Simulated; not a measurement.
# Zn2F2, Hartree-Fock: a self-consistent calculation at fixed positions

Program: an electronic-structure code (development build), plane waves with its own PAW datasets. The cell is a known structure type with other elements put in, then strained and with its atoms displaced. It was generated, and needn't be a real material.

## Input

Lengths are in Å, energies in eV and positions fractional. Keys for the starting density, mixing and convergence are left out.

```yaml
crystal:
  lattice:
    - [0.034678, 3.0254, 2.998819]
    - [3.205993, -0.113252, 3.146748]
    - [2.998328, 2.965665, 0.094413]
  atoms:
    - { symbol: Zn, position: [0.461129, 0.484713, 0.492483] }
    - { symbol: Zn, position: [0.753455, 0.741718, 0.768717] }
    - { symbol: F, position: [0.998134, 0.033737, 0.97821] }
    - { symbol: F, position: [0.284082, 0.250953, 0.257157] }
kpoints:
  mp_grid: { grid: [3, 3, 3], shift: [0, 0, 0] }
magnetization:
  spin_polarized: false
scf:
  occupations: { method: fermi_dirac }
hamiltonian:
  pseudopotentials: { kind: paw }
  xc: hf
basis:
  ecutwfc: 420
```

## Result

The hybrid ran on the mesh above. Its free energy and density were then corrected to a 5×5×5 mesh, by adding the change that a PBE run showed between the two meshes.

- Free energy: -8156.7087 eV per cell, -2039.1772 eV per atom (its zero depends on the PAW datasets)
- Valence electrons: 38
- k-points at the start of the run: 14
- Spin: not polarised

Electrons near each atom are the smooth valence density's integral over a sphere (radii in Å: Zn 1.40, F 0.96). The spheres may overlap, only waves up to 11 Å⁻¹ are summed, and the values aren't ionic charges.

| Atom | Electrons |
|---|---|
| Zn 1 | 10.72 |
| Zn 2 | 10.81 |
| F 3 | 6.80 |
| F 4 | 6.79 |

Long-wave Fourier components of the smooth valence density, as its integral over the cell times exp(-iG·r), in electrons:

| h k l | d, Å | Re | Im |
|---|---|---|---|
| 0 1 0 | 3.705 | -3.69 | 0.98 |
| 1 1 1 | 3.529 | -1.55 | -6.98 |
| 1 0 0 | 3.474 | -3.64 | 0.97 |
| 0 0 1 | 3.386 | -1.93 | 3.09 |
| 0 1 1 | 3.074 | -0.12 | 1.69 |
| 1 0 1 | 3.048 | -0.17 | 6.17 |
| 1 1 0 | 3.018 | -0.50 | 2.55 |
| 1 2 1 | 2.244 | 22.3 | 0.57 |
| 1 -1 0 | 2.227 | 23.0 | 0.58 |
| 0 1 -1 | 2.160 | 22.3 | 0.18 |
| 2 1 1 | 2.130 | 20.6 | 1.07 |
| 1 1 2 | 2.107 | 21.2 | 0.48 |
| 1 0 -1 | 2.074 | 21.6 | 0.73 |
| 0 2 1 | 1.924 | -2.41 | -5.17 |

This state isn't known to be the ground state.
